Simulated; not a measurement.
# Nd2S4Rb2, PBE +U: a self-consistent calculation at fixed positions

Program: an electronic-structure code (development build), plane waves with its own PAW datasets. The cell matches entry 4030793 of the Crystallography Open Database, at 1.021 times its volume per atom.

## Input

Lengths are in Å, energies in eV and positions fractional. Keys for the starting density, mixing and convergence are left out.

```yaml
crystal:
  lattice:
    - [2.11136022, 1.21899085, 7.68358921]
    - [-2.11136022, 1.21899085, 7.68358921]
    - [0.0, -4.87598354, 15.36717842]
  atoms:
    - { symbol: Nd, position: [0.5, 0.5, 0.25], spin: 3.0 }
    - { symbol: Nd, position: [0.5, 0.5, 0.75], spin: 3.0 }
    - { symbol: S, position: [0.2327, 0.2327, 0.11635], spin: 0.0 }
    - { symbol: S, position: [0.2327, 0.2327, 0.61635], spin: 0.0 }
    - { symbol: S, position: [0.7673, 0.7673, 0.38365], spin: 0.0 }
    - { symbol: S, position: [0.7673, 0.7673, 0.88365], spin: 0.0 }
    - { symbol: Rb, position: [0.0, 0.0, 0.0], spin: 0.0 }
    - { symbol: Rb, position: [0.0, 0.0, 0.5], spin: 0.0 }
kpoints:
  mp_grid: { grid: [5, 5, 3], shift: [0.5, 0.5, 0.0] }
magnetization:
  spin_polarized: true
scf:
  occupations: { method: fermi_dirac }
hamiltonian:
  pseudopotentials: { kind: paw }
  xc: pbe
  hubbard:
    projectors: all-electron-ortho-atomic
    sites: [{ species: Nd, l: f, u_eff: 3.51 }]
basis:
  ecutwfc: 420
```

## Result

- Free energy: -24818.6260 eV per cell, -3102.3282 eV per atom (its zero depends on the PAW datasets)
- Energy extrapolated to zero smearing: -24818.6260 eV per cell
- Valence electrons: 70
- k-points at the start of the run: 38 (the crystal's symmetry wasn't imposed)
- Spin: collinear
- Total spin moment of the cell: about 6.0 μB

Electrons near each atom are the smooth valence density's integral over a sphere (radii in Å: Nd 1.40, S 1.32, Rb 1.40). The spheres may overlap, only waves up to 11 Å⁻¹ are summed, and the values aren't ionic charges. The spin moments are the program's own, from other spheres that don't overlap.

| Atom | Electrons | Spin moment, μB |
|---|---|---|
| Nd 1 | 11.39 | 3.01 |
| Nd 2 | 11.39 | 3.01 |
| S 3 | 5.35 | -0.04 |
| S 4 | 5.35 | -0.04 |
| S 5 | 5.35 | -0.04 |
| S 6 | 5.35 | -0.04 |
| Rb 7 | 7.47 | 0.00 |
| Rb 8 | 7.47 | 0.00 |

Long-wave Fourier components of the smooth valence density, as its integral over the cell times exp(-iG·r), in electrons:

| h k l | d, Å | Re | Im |
|---|---|---|---|
| 1 1 2 | 7.684 | -15.7 | 0.00 |
| 2 2 4 | 3.842 | 15.5 | 0.00 |
| 0 1 0 | 3.612 | -3.98 | 0.00 |
| 1 0 0 | 3.612 | -3.98 | 0.00 |
| 0 0 2 | 3.612 | -3.98 | 0.00 |
| 0 1 2 | 3.486 | 12.0 | 0.00 |
| 1 0 2 | 3.486 | 12.0 | 0.00 |
| 1 1 0 | 3.486 | 12.0 | 0.00 |
| 1 1 4 | 3.088 | 32.5 | 0.00 |
| 1 2 2 | 3.088 | 32.5 | 0.00 |
| 2 1 2 | 3.088 | 32.5 | 0.00 |
| 1 2 4 | 2.865 | 0.66 | 0.00 |
| 2 1 4 | 2.865 | 0.66 | 0.00 |
| 2 2 2 | 2.865 | 0.66 | 0.00 |

This state isn't known to be the ground state. An open f shell has many self-consistent states, and a run often ends in a higher one.
